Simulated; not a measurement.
# MnBi2S4Se, r2SCAN: a self-consistent calculation at fixed positions

Program: an electronic-structure code (development build), plane waves with its own PAW datasets. The cell is a crystal's, with a point defect. It was generated, and needn't be a real material.

## Input

Lengths are in Å, energies in eV and positions fractional. Keys for the starting density, mixing and convergence are left out.

```yaml
crystal:
  lattice:
    - [2.102118, 3.7352, -0.071813]
    - [-1.921751, 3.631065, -0.036116]
    - [-0.172451, -2.6515, 13.475741]
  atoms:
    - { symbol: Mn, position: [0.00322, 0.980489, 0.997371] }
    - { symbol: Bi, position: [0.422928, 0.430584, 0.275176] }
    - { symbol: Bi, position: [0.570817, 0.572149, 0.722509] }
    - { symbol: S, position: [0.117051, 0.141627, 0.401888] }
    - { symbol: S, position: [0.878824, 0.855734, 0.601692] }
    - { symbol: S, position: [0.307053, 0.291555, 0.884467] }
    - { symbol: S, position: [0.700101, 0.707214, 0.11521] }
    - { symbol: Se, position: [0.476401, 0.507864, 0.513995] }
kpoints:
  mp_grid: { grid: [5, 5, 2], shift: [0.0, 0.0, 0.5] }
magnetization:
  spin_polarized: false
scf:
  occupations: { method: fermi_dirac }
  lower_state_search: "off"
hamiltonian:
  pseudopotentials: { kind: paw }
  xc: r2scan
basis:
  ecutwfc: 500
```

## Result

- Free energy: -37823.0356 eV per cell, -4727.8795 eV per atom (its zero depends on the PAW datasets)
- Energy extrapolated to zero smearing: -37822.8614 eV per cell
- Valence electrons: 85
- k-points at the start of the run: 25
- Spin: not polarised

Electrons near each atom are the smooth valence density's integral over a sphere (radii in Å: Mn 1.40, Bi 1.40, S 1.32, Se 1.40). The spheres may overlap, only waves up to 11 Å⁻¹ are summed, and the values aren't ionic charges.

| Atom | Electrons |
|---|---|
| Mn 1 | 13.68 |
| Bi 2 | 12.53 |
| Bi 3 | 12.60 |
| S 4 | 5.13 |
| S 5 | 5.21 |
| S 6 | 5.12 |
| S 7 | 5.10 |
| Se 8 | 14.92 |

Long-wave Fourier components of the smooth valence density, as its integral over the cell times exp(-iG·r), in electrons:

| h k l | d, Å | Re | Im |
|---|---|---|---|
| 0 0 1 | 13.434 | -6.30 | 1.70 |
| 0 0 2 | 6.717 | 8.31 | -2.50 |
| 0 0 3 | 4.478 | 7.70 | 4.15 |
| 1 1 -1 | 3.673 | -14.3 | -1.13 |
| 1 1 0 | 3.600 | 28.5 | 2.55 |
| 1 0 0 | 3.581 | -14.3 | -2.21 |
| 1 0 -1 | 3.565 | 26.6 | 2.66 |
| 1 1 -2 | 3.488 | 13.5 | 3.69 |
| 0 1 0 | 3.443 | -14.5 | 2.10 |
| 0 1 -1 | 3.406 | 27.2 | 1.48 |
| 1 0 1 | 3.363 | 13.6 | 0.41 |
| 0 0 4 | 3.358 | 24.4 | -2.64 |
| 1 0 -2 | 3.326 | 3.48 | -4.19 |
| 1 1 1 | 3.311 | 1.69 | 1.53 |

This state isn't known to be the ground state.
